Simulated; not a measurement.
# MnAuAs, HSE06: a self-consistent calculation at fixed positions

Program: an electronic-structure code (development build), plane waves with its own PAW datasets. The cell is a known structure type with other elements put in, then strained and with its atoms displaced. It was generated, and needn't be a real material.

## Input

Lengths are in Å, energies in eV and positions fractional. Keys for the starting density, mixing and convergence are left out.

```yaml
crystal:
  lattice:
    - [-0.078881, 3.137959, 3.041835]
    - [2.942101, 0.069605, 2.893349]
    - [3.090497, 3.13787, -0.078792]
  atoms:
    - { symbol: Mn, position: [0.427035, 0.533067, 0.532302], spin: 4.5 }
    - { symbol: Au, position: [0.211824, 0.212038, 0.290827], spin: 0.0 }
    - { symbol: As, position: [0.992042, 0.02375, 0.969805], spin: 0.0 }
kpoints:
  mp_grid: { grid: [3, 3, 3], shift: [0, 0, 0] }
magnetization:
  spin_polarized: true
scf:
  occupations: { method: gaussian, width: 0.1283 }
hamiltonian:
  pseudopotentials: { kind: paw }
  xc: hse06
basis:
  ecutwfc: 420
```

## Result

The hybrid ran on the mesh above. Its free energy and density were then corrected to a 5×5×5 mesh, by adding the change that a PBE run showed between the two meshes.

- Free energy: -21907.3431 eV per cell, -7302.4477 eV per atom (its zero depends on the PAW datasets)
- Valence electrons: 49
- k-points at the start of the run: 14
- Spin: collinear
- Total spin moment of the cell: about 5.2 μB

Electrons near each atom are the smooth valence density's integral over a sphere (radii in Å: Mn 1.40, Au 1.40, As 1.40). The spheres may overlap, only waves up to 11 Å⁻¹ are summed, and the values aren't ionic charges. The spin moments are the program's own, from other spheres that don't overlap.

| Atom | Electrons | Spin moment, μB |
|---|---|---|
| Mn 1 | 14.16 | 4.14 |
| Au 2 | 18.22 | 0.11 |
| As 3 | 14.20 | 0.03 |

Long-wave Fourier components of the smooth valence density, as its integral over the cell times exp(-iG·r), in electrons:

| h k l | d, Å | Re | Im |
|---|---|---|---|
| 1 0 0 | 3.615 | 4.20 | -17.6 |
| 0 0 1 | 3.614 | -3.51 | -8.65 |
| 1 1 1 | 3.488 | -3.10 | 13.3 |
| 0 1 0 | 3.384 | 3.02 | -11.8 |
| 1 0 1 | 3.102 | 8.07 | 5.36 |
| 0 1 1 | 3.049 | 7.79 | -3.57 |
| 1 1 0 | 3.000 | 9.62 | -3.85 |
| 1 0 -1 | 2.224 | 21.7 | 8.05 |
| 1 1 2 | 2.201 | 23.9 | 0.58 |
| 2 1 1 | 2.183 | 22.1 | 8.73 |
| 1 -1 0 | 2.149 | 21.7 | 6.53 |
| 0 1 -1 | 2.131 | 21.9 | 1.19 |
| 1 2 1 | 2.062 | 21.5 | 1.63 |
| 0 1 2 | 1.886 | 2.40 | 11.7 |

This state isn't known to be the ground state.
